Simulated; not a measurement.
# Co4Sb8C, a composed functional: a self-consistent calculation at fixed positions

Program: an electronic-structure code (development build), plane waves with its own PAW datasets. The cell is a crystal's, with a point defect. It was generated, and needn't be a real material.

## Input

Lengths are in Å, energies in eV and positions fractional. Keys for the starting density, mixing and convergence are left out.

```yaml
crystal:
  lattice:
    - [6.062115, -0.164913, 0.004102]
    - [-0.164913, 6.527694, -0.020767]
    - [0.004102, -0.020767, 6.319713]
  atoms:
    - { symbol: Co, position: [0.001516, 0.993049, 0.99549] }
    - { symbol: Co, position: [0.496924, 0.000378, 0.497638] }
    - { symbol: Co, position: [0.493227, 0.501502, 0.002362] }
    - { symbol: Co, position: [0.002228, 0.495544, 0.50243] }
    - { symbol: Sb, position: [0.383043, 0.376383, 0.381373] }
    - { symbol: Sb, position: [0.118416, 0.618454, 0.885065] }
    - { symbol: Sb, position: [0.877574, 0.118464, 0.622388] }
    - { symbol: Sb, position: [0.622685, 0.882098, 0.123667] }
    - { symbol: Sb, position: [0.613113, 0.613958, 0.62501] }
    - { symbol: Sb, position: [0.878869, 0.390648, 0.125244] }
    - { symbol: Sb, position: [0.113946, 0.884724, 0.380998] }
    - { symbol: Sb, position: [0.384576, 0.120734, 0.87263] }
    - { symbol: C, position: [0.711979, 0.231218, 0.342729] }
kpoints:
  mp_grid: { grid: [3, 3, 3], shift: [0.0, 0.0, 0.0] }
magnetization:
  spin_polarized: false
scf:
  occupations: { method: fermi_dirac, width: 0.0121 }
  lower_state_search: "off"
hamiltonian:
  pseudopotentials: { kind: paw }
  xc:
    exchange: { pbe: { weight: 1.0, kappa: 0.74, mu: 0.2107 } }
    correlation: pbe
basis:
  ecutwfc: 420
```

## Result

- Free energy: -72537.1158 eV per cell, -5579.7781 eV per atom (its zero depends on the PAW datasets)
- Energy extrapolated to zero smearing: -72537.1143 eV per cell
- Valence electrons: 192
- k-points at the start of the run: 14
- Spin: not polarised

Electrons near each atom are the smooth valence density's integral over a sphere (radii in Å: Co 1.39, Sb 1.40, C 1.06). The spheres may overlap, only waves up to 11 Å⁻¹ are summed, and the values aren't ionic charges.

| Atom | Electrons |
|---|---|
| Co 1 | 16.76 |
| Co 2 | 16.93 |
| Co 3 | 16.81 |
| Co 4 | 16.76 |
| Sb 5 | 13.33 |
| Sb 6 | 13.23 |
| Sb 7 | 13.36 |
| Sb 8 | 13.21 |
| Sb 9 | 13.22 |
| Sb 10 | 13.50 |
| Sb 11 | 13.22 |
| Sb 12 | 13.21 |
| C 13 | 3.77 |

Long-wave Fourier components of the smooth valence density, as its integral over the cell times exp(-iG·r), in electrons:

| h k l | d, Å | Re | Im |
|---|---|---|---|
| 0 1 0 | 6.521 | 0.05 | -3.49 |
| 0 0 1 | 6.320 | -2.23 | -2.52 |
| 1 0 0 | 6.056 | -1.24 | 2.85 |
| 1 -1 0 | 4.558 | -2.54 | -1.30 |
| 0 1 -1 | 4.553 | 0.77 | 4.14 |
| 0 1 1 | 4.524 | -3.15 | 4.28 |
| 1 0 1 | 4.375 | 3.90 | -1.14 |
| 1 0 -1 | 4.370 | -2.24 | -2.05 |
| 1 1 0 | 4.326 | 2.83 | 2.81 |
| 1 -1 1 | 3.706 | 24.0 | 2.43 |
| 1 -1 -1 | 3.688 | 25.2 | -2.60 |
| 1 1 -1 | 3.575 | 20.7 | 2.26 |
| 1 1 1 | 3.564 | 22.3 | 0.16 |
| 0 2 0 | 3.260 | 57.6 | 0.89 |

This state isn't known to be the ground state.
